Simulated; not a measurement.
# Ho3NIn, PBE: a self-consistent calculation at fixed positions

Program: an electronic-structure code (development build), plane waves with its own PAW datasets. The cell is a known structure type with other elements put in, at an estimated volume. It was generated, and needn't be a real material.

## Input

Lengths are in Å, energies in eV and positions fractional. Keys for the starting density, mixing and convergence are left out.

```yaml
crystal:
  lattice:
    - [4.706788, 0.0, 0.0]
    - [0.0, 4.706788, 0.0]
    - [0.0, 0.0, 4.706788]
  atoms:
    - { symbol: Ho, position: [0.5, 0.5, 0.0] }
    - { symbol: Ho, position: [0.0, 0.5, 0.5] }
    - { symbol: Ho, position: [0.5, 0.0, 0.5] }
    - { symbol: "N", position: [0.5, 0.5, 0.5] }
    - { symbol: In, position: [0.0, 0.0, 0.0] }
kpoints:
  mp_grid: { grid: [4, 4, 4], shift: [0.0, 0.0, 0.0] }
magnetization:
  spin_polarized: false
scf:
  occupations: { method: fermi_dirac }
  lower_state_search: "off"
hamiltonian:
  pseudopotentials: { kind: paw }
  xc: pbe
basis:
  ecutwfc: 420
```

## Result

- Free energy: -39937.0320 eV per cell, -7987.4064 eV per atom (its zero depends on the PAW datasets)
- Energy extrapolated to zero smearing: -39936.0957 eV per cell
- Valence electrons: 81
- k-points at the start of the run: 10
- Spin: not polarised

Electrons near each atom are the smooth valence density's integral over a sphere (radii in Å: Ho 1.40, N 1.02, In 1.40). The spheres may overlap, only waves up to 11 Å⁻¹ are summed, and the values aren't ionic charges.

| Atom | Electrons |
|---|---|
| Ho 1 | 19.09 |
| Ho 2 | 19.09 |
| Ho 3 | 19.09 |
| N 4 | 4.91 |
| In 5 | 11.60 |

Long-wave Fourier components of the smooth valence density, as its integral over the cell times exp(-iG·r), in electrons:

| h k l | d, Å | Re | Im |
|---|---|---|---|
| 0 0 1 | 4.707 | -11.2 | 0.00 |
| 0 1 0 | 4.707 | -11.2 | 0.00 |
| 1 0 0 | 4.707 | -11.2 | 0.00 |
| 0 1 1 | 3.328 | -2.44 | 0.00 |
| 0 1 -1 | 3.328 | -2.44 | 0.00 |
| 1 0 1 | 3.328 | -2.44 | 0.00 |
| 1 0 -1 | 3.328 | -2.44 | 0.00 |
| 1 1 0 | 3.328 | -2.44 | 0.00 |
| 1 -1 0 | 3.328 | -2.44 | 0.00 |
| 1 1 1 | 2.717 | 41.5 | 0.00 |
| 1 1 -1 | 2.717 | 41.5 | 0.00 |
| 1 -1 1 | 2.717 | 41.5 | 0.00 |
| 1 -1 -1 | 2.717 | 41.5 | 0.00 |
| 0 0 2 | 2.353 | 42.1 | 0.00 |

This state isn't known to be the ground state.
